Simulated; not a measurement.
# CsP3Zn4Li4Ag2Ge2, r2SCAN: a self-consistent calculation at fixed positions

Program: an electronic-structure code (development build), plane waves with its own PAW datasets. The cell is a stack of two films. It was generated, and needn't be a real material.

## Input

Lengths are in Å, energies in eV and positions fractional. Keys for the starting density, mixing and convergence are left out.

```yaml
crystal:
  lattice:
    - [10.324022, 0.124761, -0.031513]
    - [-0.455387, 4.186896, -0.037109]
    - [-0.025163, -0.07433, 8.126655]
  atoms:
    - { symbol: Cs, position: [0.104751, 0.189657, 0.131906] }
    - { symbol: P, position: [0.86563, 0.669743, 0.366462] }
    - { symbol: P, position: [0.309909, 0.728995, 0.379678] }
    - { symbol: P, position: [0.58689, 0.20303, 0.117489] }
    - { symbol: Zn, position: [0.734917, 0.174818, 0.356669] }
    - { symbol: Zn, position: [0.741337, 0.696856, 0.126384] }
    - { symbol: Zn, position: [0.445904, 0.207556, 0.379655] }
    - { symbol: Zn, position: [0.44057, 0.664143, 0.120053] }
    - { symbol: Li, position: [0.600343, 0.144244, 0.59683] }
    - { symbol: Li, position: [0.967572, 0.805378, 0.759977] }
    - { symbol: Ag, position: [0.283985, 0.984571, 0.673684] }
    - { symbol: Ag, position: [0.641745, 0.668695, 0.865387] }
    - { symbol: Ge, position: [0.449474, 0.550686, 0.642591] }
    - { symbol: Ge, position: [0.817518, 0.243288, 0.828478] }
    - { symbol: Li, position: [0.124532, 0.411827, 0.723803] }
    - { symbol: Li, position: [0.495833, 0.096, 0.924102] }
kpoints:
  mp_grid: { grid: [2, 4, 3], shift: [0.5, 0.0, 0.0] }
magnetization:
  spin_polarized: false
scf:
  occupations: { method: methfessel_paxton, width: 0.028 }
  lower_state_search: "off"
hamiltonian:
  pseudopotentials: { kind: paw }
  xc: r2scan
basis:
  ecutwfc: 500
```

## Result

- Free energy: -45897.7154 eV per cell, -2868.6072 eV per atom (its zero depends on the PAW datasets)
- Energy extrapolated to zero smearing: -45897.7155 eV per cell
- Valence electrons: 150
- k-points at the start of the run: 12
- Spin: not polarised

Electrons near each atom are the smooth valence density's integral over a sphere (radii in Å: Cs 1.40, P 1.39, Zn 1.40, Li 1.40, Ag 1.40, Ge 1.40). The spheres may overlap, only waves up to 11 Å⁻¹ are summed, and the values aren't ionic charges.

| Atom | Electrons |
|---|---|
| Cs 1 | 6.68 |
| P 2 | 4.36 |
| P 3 | 4.41 |
| P 4 | 4.71 |
| Zn 5 | 11.27 |
| Zn 6 | 11.41 |
| Zn 7 | 11.37 |
| Zn 8 | 11.18 |
| Li 9 | 2.85 |
| Li 10 | 2.54 |
| Ag 11 | 18.09 |
| Ag 12 | 18.19 |
| Ge 13 | 12.90 |
| Ge 14 | 12.67 |
| Li 15 | 2.50 |
| Li 16 | 3.51 |

Long-wave Fourier components of the smooth valence density, as its integral over the cell times exp(-iG·r), in electrons:

| h k l | d, Å | Re | Im |
|---|---|---|---|
| 1 0 0 | 10.277 | -42.5 | 16.2 |
| 0 0 1 | 8.126 | 4.51 | 12.1 |
| 1 0 -1 | 6.399 | -2.92 | 25.4 |
| 1 0 1 | 6.349 | 11.7 | 22.0 |
| 2 0 0 | 5.138 | -16.1 | 11.2 |
| 2 0 -1 | 4.359 | -0.91 | -12.3 |
| 2 0 1 | 4.327 | -0.57 | -25.7 |
| 0 1 0 | 4.192 | -0.79 | 2.58 |
| 0 0 2 | 4.063 | -22.7 | -1.48 |
| 1 -1 0 | 4.019 | 9.00 | -1.97 |
| 1 0 -2 | 3.789 | 30.3 | -5.25 |
| 1 0 2 | 3.768 | -38.6 | 7.06 |
| 1 1 0 | 3.757 | 11.1 | -24.4 |
| 0 1 -1 | 3.753 | -6.01 | 16.4 |

This state isn't known to be the ground state.
